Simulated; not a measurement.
# OSr, HSE06: a self-consistent calculation at fixed positions

Program: an electronic-structure code (development build), plane waves with its own PAW datasets. The cell is a crystal's, with a point defect. It was generated, and needn't be a real material.

## Input

Lengths are in Å, energies in eV and positions fractional. Keys for the starting density, mixing and convergence are left out.

```yaml
crystal:
  lattice:
    - [0.005724, 2.552224, 2.527709]
    - [2.56095, 0.000896, 2.532536]
    - [2.54696, 2.543061, 0.014887]
  atoms:
    - { symbol: O, position: [0.441768, 0.467796, 0.546853] }
    - { symbol: Sr, position: [0.997771, 0.991748, 0.974641] }
kpoints:
  mp_grid: { grid: [4, 4, 4], shift: [0, 0, 0] }
magnetization:
  spin_polarized: false
scf:
  occupations: { method: fermi_dirac, width: 0.0253 }
hamiltonian:
  pseudopotentials: { kind: paw }
  xc: hse06
basis:
  ecutwfc: 420
```

## Result

The hybrid ran on the mesh above. Its free energy and density were then corrected to a 6×6×6 mesh, by adding the change that a PBE run showed between the two meshes.

- Free energy: -4116.8657 eV per cell, -2058.4329 eV per atom (its zero depends on the PAW datasets)
- Valence electrons: 16
- k-points at the start of the run: 36
- Spin: not polarised

Electrons near each atom are the smooth valence density's integral over a sphere (radii in Å: O 0.95, Sr 1.40). The spheres may overlap, only waves up to 11 Å⁻¹ are summed, and the values aren't ionic charges.

| Atom | Electrons |
|---|---|
| O 1 | 5.70 |
| Sr 2 | 8.20 |

Long-wave Fourier components of the smooth valence density, as its integral over the cell times exp(-iG·r), in electrons:

| h k l | d, Å | Re | Im |
|---|---|---|---|
| 1 1 1 | 2.942 | 0.05 | -0.21 |
| 0 1 0 | 2.940 | 0.08 | -0.68 |
| 1 0 0 | 2.933 | 0.30 | -1.57 |
| 0 0 1 | 2.918 | 0.13 | 2.04 |
| 0 1 1 | 2.551 | 7.79 | 0.40 |
| 1 0 1 | 2.547 | 7.81 | 0.94 |
| 1 1 0 | 2.523 | 7.12 | 2.45 |
| 1 -1 0 | 1.805 | 4.20 | 0.35 |
| 1 2 1 | 1.801 | 3.86 | 1.62 |
| 1 1 2 | 1.800 | 4.08 | 0.57 |
| 2 1 1 | 1.796 | 3.63 | 1.90 |
| 0 1 -1 | 1.789 | 3.83 | 1.02 |
| 1 0 -1 | 1.787 | 3.59 | 1.30 |
| 0 2 1 | 1.541 | -0.96 | 0.06 |

This state isn't known to be the ground state.
